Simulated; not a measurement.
# Li4In4S8, a composed functional: a self-consistent calculation at fixed positions

Program: an electronic-structure code (development build), plane waves with its own PAW datasets. The cell is strained, with displaced atoms. It was generated, and needn't be a real material.

## Input

Lengths are in Å, energies in eV and positions fractional. Keys for the starting density, mixing and convergence are left out.

```yaml
crystal:
  lattice:
    - [6.389069, -0.049712, 0.086857]
    - [-0.052883, 6.858116, 0.033607]
    - [0.108001, 0.039282, 7.932506]
  atoms:
    - { symbol: Li, position: [0.565883, 0.078776, 0.380282] }
    - { symbol: Li, position: [0.586275, 0.605618, 0.114298] }
    - { symbol: Li, position: [0.076173, 0.92104, 0.623359] }
    - { symbol: Li, position: [0.105835, 0.42048, 0.880457] }
    - { symbol: In, position: [0.076623, 0.415128, 0.378237] }
    - { symbol: In, position: [0.053779, 0.920175, 0.121229] }
    - { symbol: In, position: [0.548221, 0.583749, 0.629006] }
    - { symbol: In, position: [0.563499, 0.085751, 0.878358] }
    - { symbol: S, position: [0.204231, 0.594108, 0.130377] }
    - { symbol: S, position: [0.201756, 0.079382, 0.358998] }
    - { symbol: S, position: [0.690605, 0.413976, 0.868491] }
    - { symbol: S, position: [0.69278, 0.93404, 0.626924] }
    - { symbol: S, position: [0.690577, 0.426899, 0.369006] }
    - { symbol: S, position: [0.675985, 0.917177, 0.133516] }
    - { symbol: S, position: [0.180103, 0.565938, 0.634733] }
    - { symbol: S, position: [0.181622, 0.080836, 0.859056] }
kpoints:
  mp_grid: { grid: [3, 3, 3], shift: [0.5, 0.0, 0.5] }
magnetization:
  spin_polarized: false
scf:
  occupations: { method: fermi_dirac }
  lower_state_search: "off"
hamiltonian:
  pseudopotentials: { kind: paw }
  xc: { exchange: r2scan, correlation: pbe }
basis:
  ecutwfc: 500
```

## Result

- Free energy: -30532.3022 eV per cell, -1908.2689 eV per atom (its zero depends on the PAW datasets)
- Energy extrapolated to zero smearing: -30532.3022 eV per cell
- Valence electrons: 112
- k-points at the start of the run: 14
- Spin: not polarised

Electrons near each atom are the smooth valence density's integral over a sphere (radii in Å: Li 1.40, In 1.40, S 1.32). The spheres may overlap, only waves up to 11 Å⁻¹ are summed, and the values aren't ionic charges.

| Atom | Electrons |
|---|---|
| Li 1 | 2.98 |
| Li 2 | 3.01 |
| Li 3 | 2.88 |
| Li 4 | 2.97 |
| In 5 | 11.54 |
| In 6 | 11.56 |
| In 7 | 11.52 |
| In 8 | 11.59 |
| S 9 | 5.46 |
| S 10 | 5.48 |
| S 11 | 5.47 |
| S 12 | 5.44 |
| S 13 | 5.41 |
| S 14 | 5.50 |
| S 15 | 5.53 |
| S 16 | 5.47 |

Long-wave Fourier components of the smooth valence density, as the integral over the cell of the density times exp(-iG·r), in electrons:

| h k l | d, Å | Re | Im |
|---|---|---|---|
| 0 0 1 | 7.930 | 0.45 | 0.45 |
| 0 1 0 | 6.857 | 0.53 | -0.43 |
| 1 0 0 | 6.387 | -1.33 | -1.73 |
| 0 1 1 | 5.213 | 20.7 | 0.03 |
| 0 1 -1 | 5.161 | 18.5 | 1.57 |
| 1 0 1 | 5.042 | -7.74 | -18.5 |
| 1 0 -1 | 4.909 | 7.61 | 20.7 |
| 1 -1 0 | 4.711 | 0.99 | 2.23 |
| 1 1 0 | 4.637 | 0.16 | 1.66 |
| 1 -1 1 | 4.074 | -3.46 | -10.1 |
| 1 1 1 | 4.051 | 3.74 | 9.92 |
| 1 -1 -1 | 4.027 | -2.84 | -9.41 |
| 0 0 2 | 3.965 | -2.08 | -0.12 |
| 1 1 -1 | 3.957 | 5.00 | 7.15 |

This state isn't known to be the ground state.
